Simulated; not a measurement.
# ErS, PBE: a self-consistent calculation at fixed positions

Program: an electronic-structure code (development build), plane waves with its own PAW datasets. The cell is strained, with displaced atoms. It was generated, and needn't be a real material.

## Input

Lengths are in Å, energies in eV and positions fractional. Keys for the starting density, mixing and convergence are left out.

```yaml
crystal:
  lattice:
    - [0.056177, 2.713369, 2.785157]
    - [2.874404, -0.064544, 2.905878]
    - [2.740961, 2.700647, 0.068899]
  atoms:
    - { symbol: Er, position: [0.996127, 0.996591, 0.998209] }
    - { symbol: S, position: [0.504192, 0.506982, 0.482325] }
kpoints:
  mp_grid: { grid: [6, 5, 6], shift: [0.5, 0.0, 0.5] }
magnetization:
  spin_polarized: false
scf:
  occupations: { method: fermi_dirac }
  lower_state_search: "off"
hamiltonian:
  pseudopotentials: { kind: paw }
  xc: pbe
basis:
  ecutwfc: 420
```

## Result

- Free energy: -12992.5125 eV per cell, -6496.2563 eV per atom (its zero depends on the PAW datasets)
- Energy extrapolated to zero smearing: -12992.2471 eV per cell
- Valence electrons: 28
- k-points at the start of the run: 90
- Spin: not polarised

Electrons near each atom are the smooth valence density's integral over a sphere (radii in Å: Er 1.40, S 1.32). The spheres may overlap, only waves up to 11 Å⁻¹ are summed, and the values aren't ionic charges.

| Atom | Electrons |
|---|---|
| Er 1 | 20.08 |
| S 2 | 5.48 |

Long-wave Fourier components of the smooth valence density, as its integral over the cell times exp(-iG·r), in electrons:

| h k l | d, Å | Re | Im |
|---|---|---|---|
| 0 1 0 | 3.327 | 12.3 | 0.48 |
| 1 1 1 | 3.225 | 12.2 | 0.75 |
| 1 0 0 | 3.143 | 12.1 | 0.44 |
| 0 0 1 | 3.122 | 12.1 | -0.15 |
| 1 1 0 | 2.806 | 16.3 | 0.47 |
| 0 1 1 | 2.774 | 16.2 | 0.61 |
| 1 0 1 | 2.738 | 15.9 | 0.68 |
| 1 2 1 | 2.043 | 11.4 | 0.82 |
| 0 1 -1 | 1.977 | 10.9 | -0.02 |
| 1 -1 0 | 1.976 | 10.9 | 0.04 |
| 2 1 1 | 1.943 | 10.6 | 0.82 |
| 1 1 2 | 1.923 | 10.4 | 0.77 |
| 1 0 -1 | 1.909 | 10.3 | 0.04 |
| 1 2 0 | 1.732 | 8.27 | 0.60 |

This state isn't known to be the ground state.
